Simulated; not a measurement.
# LiF3In, PBE: a self-consistent calculation at fixed positions

Program: an electronic-structure code (development build), plane waves with its own PAW datasets. The cell is a known structure type with other elements put in, at an estimated volume. It was generated, and needn't be a real material.

## Input

Lengths are in Å, energies in eV and positions fractional. Keys for the starting density, mixing and convergence are left out.

```yaml
crystal:
  lattice:
    - [3.84533, 0.0, 0.0]
    - [0.0, 3.84533, 0.0]
    - [0.0, 0.0, 3.84533]
  atoms:
    - { symbol: Li, position: [0.0, 0.0, 0.0] }
    - { symbol: F, position: [0.5, 0.5, 0.0] }
    - { symbol: F, position: [0.0, 0.5, 0.5] }
    - { symbol: F, position: [0.5, 0.0, 0.5] }
    - { symbol: In, position: [0.5, 0.5, 0.5] }
kpoints:
  mp_grid: { grid: [5, 5, 5], shift: [0.5, 0.5, 0.5] }
magnetization:
  spin_polarized: false
scf:
  occupations: { method: fermi_dirac, width: 0.1294 }
  lower_state_search: "off"
hamiltonian:
  pseudopotentials: { kind: paw }
  xc: pbe
basis:
  ecutwfc: 420
```

## Result

- Free energy: -8225.7947 eV per cell, -1645.1589 eV per atom (its zero depends on the PAW datasets)
- Energy extrapolated to zero smearing: -8225.7796 eV per cell
- Valence electrons: 37
- k-points at the start of the run: 10
- Spin: not polarised

Electrons near each atom are the smooth valence density's integral over a sphere (radii in Å: Li 1.40, F 0.96, In 1.40). The spheres may overlap, only waves up to 11 Å⁻¹ are summed, and the values aren't ionic charges.

| Atom | Electrons |
|---|---|
| Li 1 | 2.41 |
| F 2 | 6.87 |
| F 3 | 6.87 |
| F 4 | 6.87 |
| In 5 | 12.83 |

Long-wave Fourier components of the smooth valence density, as its integral over the cell times exp(-iG·r), in electrons:

| h k l | d, Å | Re | Im |
|---|---|---|---|
| 0 0 1 | 3.845 | -13.0 | 0.00 |
| 0 1 0 | 3.845 | -13.0 | 0.00 |
| 1 0 0 | 3.845 | -13.0 | 0.00 |
| 0 1 1 | 2.719 | 3.44 | 0.00 |
| 0 1 -1 | 2.719 | 3.44 | 0.00 |
| 1 0 1 | 2.719 | 3.44 | 0.00 |
| 1 0 -1 | 2.719 | 3.44 | 0.00 |
| 1 1 0 | 2.719 | 3.44 | 0.00 |
| 1 -1 0 | 2.719 | 3.44 | 0.00 |
| 1 1 1 | 2.220 | 9.28 | 0.00 |
| 1 1 -1 | 2.220 | 9.28 | 0.00 |
| 1 -1 1 | 2.220 | 9.28 | 0.00 |
| 1 -1 -1 | 2.220 | 9.28 | 0.00 |
| 0 0 2 | 1.923 | 17.6 | 0.00 |

This state isn't known to be the ground state.
